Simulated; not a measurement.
# CH4, PBE: a self-consistent calculation at fixed positions

Program: an electronic-structure code (development build), plane waves with its own PAW datasets. The system is an isolated atom, molecule or cluster in a periodic box.

## Input

Lengths are in Å, energies in eV and positions fractional. Keys for the starting density, mixing and convergence are left out.

```yaml
crystal:
  lattice:
    - [10.141223, 0.0, 0.0]
    - [0.0, 10.085961, 0.0]
    - [0.0, 0.0, 10.246844]
  atoms:
    - { symbol: C, position: [0.517706238, 0.500585198, 0.492354253] }
    - { symbol: H, position: [0.419171314, 0.470091574, 0.500838045] }
    - { symbol: H, position: [0.524970483, 0.578531978, 0.414850653] }
    - { symbol: H, position: [0.580828686, 0.421468022, 0.464112984] }
    - { symbol: H, position: [0.549668182, 0.542057786, 0.585149347] }
kpoints:
  mp_grid: { grid: [1, 1, 1], shift: [0.0, 0.0, 0.0] }
magnetization:
  spin_polarized: false
scf:
  occupations: { method: gaussian, width: 0.0829 }
  lower_state_search: "off"
hamiltonian:
  pseudopotentials: { kind: paw }
  xc: pbe
basis:
  ecutwfc: 420
```

## Result

- Free energy: -315.6390 eV per cell, -63.1278 eV per atom (its zero depends on the PAW datasets)
- Energy extrapolated to zero smearing: -315.6390 eV per cell
- Valence electrons: 8
- k-points at the start of the run: 1
- Spin: not polarised

Electrons near each atom are the smooth valence density's integral over a sphere (radii in Å: C 1.06, H 0.66). The spheres may overlap, only waves up to 11 Å⁻¹ are summed, and the values aren't ionic charges.

| Atom | Electrons |
|---|---|
| C 1 | 4.65 |
| H 2 | 0.92 |
| H 3 | 0.84 |
| H 4 | 0.91 |
| H 5 | 0.87 |

Long-wave Fourier components of the smooth valence density, as its integral over the cell times exp(-iG·r), in electrons:

| h k l | d, Å | Re | Im |
|---|---|---|---|
| 0 0 1 | 10.247 | -7.38 | -0.39 |
| 1 0 0 | 10.141 | -7.35 | 0.87 |
| 0 1 0 | 10.086 | -7.39 | 0.09 |
| 1 0 1 | 7.208 | 6.84 | -0.40 |
| 1 0 -1 | 7.208 | 6.74 | -1.13 |
| 0 1 1 | 7.188 | 6.84 | 0.31 |
| 0 1 -1 | 7.188 | 6.83 | -0.33 |
| 1 1 0 | 7.151 | 6.79 | -0.90 |
| 1 -1 0 | 7.151 | 6.81 | -0.63 |
| 1 1 1 | 5.864 | -6.34 | 0.39 |
| 1 1 -1 | 5.864 | -6.23 | 1.07 |
| 1 -1 1 | 5.864 | -6.31 | 0.36 |
| 1 -1 -1 | 5.864 | -6.28 | 0.87 |
| 0 0 2 | 5.123 | 5.83 | 0.68 |

This state isn't known to be the ground state.
